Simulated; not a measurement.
# Tl3S3As, a composed functional: a self-consistent calculation at fixed positions

Program: an electronic-structure code (development build), plane waves with its own PAW datasets. The cell is a known structure type with other elements put in, at an estimated volume. It was generated, and needn't be a real material.

## Input

Lengths are in Å, energies in eV and positions fractional. Keys for the starting density, mixing and convergence are left out.

```yaml
crystal:
  lattice:
    - [4.759043, 2.747631, 2.280358]
    - [-4.759043, 2.747631, 2.280358]
    - [0.0, -5.495272, 2.280358]
  atoms:
    - { symbol: Tl, position: [0.2052, 0.2052, 0.5896] }
    - { symbol: Tl, position: [0.5896, 0.2052, 0.2052] }
    - { symbol: Tl, position: [0.2052, 0.5896, 0.2052] }
    - { symbol: S, position: [0.6532, 0.6532, 0.0376] }
    - { symbol: S, position: [0.0376, 0.6532, 0.6532] }
    - { symbol: S, position: [0.6532, 0.0376, 0.6532] }
    - { symbol: As, position: [0.745, 0.745, 0.745] }
kpoints:
  mp_grid: { grid: [4, 4, 4], shift: [0.0, 0.0, 0.0] }
magnetization:
  spin_polarized: false
scf:
  occupations: { method: fermi_dirac }
  lower_state_search: "off"
hamiltonian:
  pseudopotentials: { kind: paw }
  xc:
    exchange: { pbe: { weight: 1.0, kappa: 1.261, mu: 0.2351 } }
    correlation: pbe
basis:
  ecutwfc: 420
```

## Result

- Free energy: -42039.4338 eV per cell, -6005.6334 eV per atom (its zero depends on the PAW datasets)
- Energy extrapolated to zero smearing: -42039.4056 eV per cell
- Valence electrons: 72
- k-points at the start of the run: 13
- Spin: not polarised

Electrons near each atom are the smooth valence density's integral over a sphere (radii in Å: Tl 1.40, S 1.32, As 1.40). The spheres may overlap, only waves up to 11 Å⁻¹ are summed, and the values aren't ionic charges.

| Atom | Electrons |
|---|---|
| Tl 1 | 11.19 |
| Tl 2 | 11.19 |
| Tl 3 | 11.19 |
| S 4 | 5.39 |
| S 5 | 5.39 |
| S 6 | 5.39 |
| As 7 | 14.61 |

Long-wave Fourier components of the smooth valence density, as its integral over the cell times exp(-iG·r), in electrons:

| h k l | d, Å | Re | Im |
|---|---|---|---|
| 1 0 0 | 5.264 | -4.21 | 5.11 |
| 0 0 1 | 5.264 | -4.21 | 5.11 |
| 0 1 0 | 5.264 | -4.21 | 5.11 |
| 0 1 -1 | 4.759 | 5.38 | 0.00 |
| 1 0 -1 | 4.759 | 5.38 | 0.00 |
| 1 -1 0 | 4.759 | 5.38 | 0.00 |
| 1 1 -1 | 3.530 | -4.55 | 21.9 |
| 1 -1 1 | 3.530 | -4.55 | 21.9 |
| 1 -1 -1 | 3.530 | -4.55 | -21.9 |
| 1 1 0 | 3.159 | -15.4 | 12.0 |
| 0 1 1 | 3.159 | -15.4 | 12.0 |
| 1 0 1 | 3.159 | -15.4 | 12.0 |
| 0 2 -1 | 2.835 | 6.88 | 8.66 |
| 2 0 -1 | 2.835 | 6.88 | 8.66 |

This state isn't known to be the ground state.
